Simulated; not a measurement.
# B8Os6Sc2, r2SCAN: a self-consistent calculation at fixed positions

Program: an electronic-structure code (development build), plane waves with its own PAW datasets. The cell is strained, with displaced atoms. It was generated, and needn't be a real material.

## Input

Lengths are in Å, energies in eV and positions fractional. Keys for the starting density, mixing and convergence are left out.

```yaml
crystal:
  lattice:
    - [2.906657, 0.015944, -0.020855]
    - [1.421451, -6.002205, 0.067404]
    - [0.06941, 0.129564, -9.870162]
  atoms:
    - { symbol: B, position: [0.632212, 0.709379, 0.761665] }
    - { symbol: B, position: [0.335405, 0.287849, 0.252623] }
    - { symbol: Os, position: [0.202059, 0.603043, 0.392408] }
    - { symbol: Os, position: [0.802341, 0.400623, 0.885921] }
    - { symbol: Os, position: [0.778526, 0.405289, 0.615817] }
    - { symbol: Os, position: [0.214215, 0.587784, 0.11368] }
    - { symbol: B, position: [0.374643, 0.275377, 0.754439] }
    - { symbol: B, position: [0.662163, 0.733165, 0.238469] }
    - { symbol: Sc, position: [0.504487, 0.986932, 0.003992] }
    - { symbol: Sc, position: [0.518147, 0.993439, 0.494291] }
    - { symbol: B, position: [0.152171, 0.698561, 0.887945] }
    - { symbol: B, position: [0.829173, 0.308312, 0.395897] }
    - { symbol: B, position: [0.852663, 0.312247, 0.103275] }
    - { symbol: B, position: [0.141961, 0.687336, 0.600566] }
    - { symbol: Os, position: [0.028568, 0.96349, 0.74312] }
    - { symbol: Os, position: [0.967242, 0.012323, 0.241039] }
kpoints:
  mp_grid: { grid: [6, 3, 2], shift: [0.0, 0.0, 0.5] }
magnetization:
  spin_polarized: false
scf:
  occupations: { method: gaussian, width: 0.0289 }
  lower_state_search: "off"
hamiltonian:
  pseudopotentials: { kind: paw }
  xc: r2scan
basis:
  ecutwfc: 500
```

## Result

- Free energy: -73925.7758 eV per cell, -4620.3610 eV per atom (its zero depends on the PAW datasets)
- Energy extrapolated to zero smearing: -73925.7750 eV per cell
- Valence electrons: 142
- k-points at the start of the run: 18
- Spin: not polarised

Electrons near each atom are the smooth valence density's integral over a sphere (radii in Å: B 1.15, Os 1.40, Sc 1.40). The spheres may overlap, only waves up to 11 Å⁻¹ are summed, and the values aren't ionic charges.

| Atom | Electrons |
|---|---|
| B 1 | 3.35 |
| B 2 | 3.13 |
| Os 3 | 15.28 |
| Os 4 | 15.41 |
| Os 5 | 15.34 |
| Os 6 | 15.44 |
| B 7 | 3.44 |
| B 8 | 3.48 |
| Sc 9 | 9.79 |
| Sc 10 | 9.77 |
| B 11 | 3.16 |
| B 12 | 3.02 |
| B 13 | 3.11 |
| B 14 | 3.21 |
| Os 15 | 15.43 |
| Os 16 | 15.42 |

Long-wave Fourier components of the smooth valence density, as its integral over the cell times exp(-iG·r), in electrons:

| h k l | d, Å | Re | Im |
|---|---|---|---|
| 0 0 1 | 9.867 | 0.25 | 0.09 |
| 0 1 0 | 6.008 | -4.83 | 3.04 |
| 0 1 -1 | 5.192 | -10.2 | 0.46 |
| 0 1 1 | 5.074 | 10.2 | -2.15 |
| 0 0 2 | 4.934 | -7.04 | -2.33 |
| 0 1 -2 | 3.862 | -11.4 | 0.88 |
| 0 1 2 | 3.765 | -11.8 | -1.20 |
| 0 0 3 | 3.289 | -2.15 | -2.23 |
| 0 2 0 | 3.004 | 33.5 | 4.66 |
| 0 1 -3 | 2.917 | -14.8 | -0.17 |
| 0 2 -1 | 2.895 | 24.6 | 2.55 |
| 0 1 3 | 2.854 | 15.5 | -0.45 |
| 0 2 1 | 2.853 | -22.9 | -0.13 |
| 1 0 0 | 2.832 | 13.6 | 1.25 |

This state isn't known to be the ground state.
